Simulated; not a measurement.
# F6ZrV, PBE with spin-orbit coupling: a self-consistent calculation at fixed positions

Program: an electronic-structure code (development build), plane waves with its own PAW datasets. The cell matches entry 1532182 of the Crystallography Open Database, at 0.961 times its volume per atom.

## Input

Lengths are in Å, energies in eV and positions fractional. Keys for the starting density, mixing and convergence are left out.

```yaml
crystal:
  lattice:
    - [0.0, 4.00634074, 4.00634074]
    - [4.00634074, 0.0, 4.00634074]
    - [4.00634074, 4.00634074, 0.0]
  atoms:
    - { symbol: F, position: [0.24575, 0.75425, 0.24575] }
    - { symbol: F, position: [0.24575, 0.75425, 0.75425] }
    - { symbol: F, position: [0.75425, 0.24575, 0.75425] }
    - { symbol: F, position: [0.75425, 0.24575, 0.24575] }
    - { symbol: F, position: [0.24575, 0.24575, 0.75425] }
    - { symbol: F, position: [0.75425, 0.75425, 0.24575] }
    - { symbol: Zr, position: [0.0, 0.0, 0.0] }
    - { symbol: V, position: [0.5, 0.5, 0.5], spin: 2, spin_axis: [-0.89626, -0.44301, -0.02152] }
kpoints:
  mp_grid: { grid: [4, 4, 4], shift: [0.0, 0.0, 0.0] }
magnetization:
  noncollinear: true
  spin_orbit: true
scf:
  occupations: { method: fermi_dirac }
hamiltonian:
  pseudopotentials: { kind: paw_fr }
  xc: pbe
basis:
  ecutwfc: 420
```

## Result

- Free energy: -11956.8743 eV per cell, -1494.6093 eV per atom (its zero depends on the PAW datasets)
- Energy extrapolated to zero smearing: -11956.8738 eV per cell
- Valence electrons: 67
- k-points at the start of the run: 36
- Spin: spinor wavefunctions
- Total spin moment of the cell: about (-2.7, -1.3, -0.1) μB

Electrons near each atom are the smooth valence density's integral over a sphere (radii in Å: F 0.96, Zr 1.40, V 1.40). The spheres may overlap, only waves up to 11 Å⁻¹ are summed, and the values aren't ionic charges. The spin moments are the program's own, under a smooth weight round each atom that overlaps its neighbours', so an atom can show some of a neighbour's spin and they needn't add up to the total.

| Atom | Electrons | Spin moment (x, y, z), μB |
|---|---|---|
| F 1 | 6.78 | -0.11, -0.06, 0.00 |
| F 2 | 6.78 | -0.11, -0.06, 0.00 |
| F 3 | 6.78 | -0.11, -0.06, 0.00 |
| F 4 | 6.78 | -0.11, -0.06, 0.00 |
| F 5 | 6.78 | -0.11, -0.06, 0.00 |
| F 6 | 6.78 | -0.11, -0.06, 0.00 |
| Zr 7 | 10.83 | -0.07, -0.04, 0.00 |
| V 8 | 12.41 | -2.11, -1.04, -0.05 |

Long-wave Fourier components of the smooth valence density, as its integral over the cell times exp(-iG·r), in electrons:

| h k l | d, Å | Re | Im |
|---|---|---|---|
| 0 0 1 | 4.626 | -1.06 | 0.00 |
| 0 1 0 | 4.626 | -1.06 | 0.00 |
| 1 0 0 | 4.626 | -1.06 | 0.00 |
| 1 1 1 | 4.626 | -1.06 | 0.00 |
| 0 1 1 | 4.006 | 29.6 | 0.00 |
| 1 0 1 | 4.006 | 29.6 | 0.00 |
| 1 1 0 | 4.006 | 29.6 | 0.00 |
| 0 1 -1 | 2.833 | 2.89 | 0.00 |
| 1 0 -1 | 2.833 | 2.89 | 0.00 |
| 1 1 2 | 2.833 | 2.89 | 0.00 |
| 1 2 1 | 2.833 | 2.89 | 0.00 |
| 1 -1 0 | 2.833 | 2.89 | 0.00 |
| 2 1 1 | 2.833 | 2.89 | 0.00 |
| 0 1 2 | 2.416 | -2.89 | 0.00 |

This state isn't known to be the ground state.
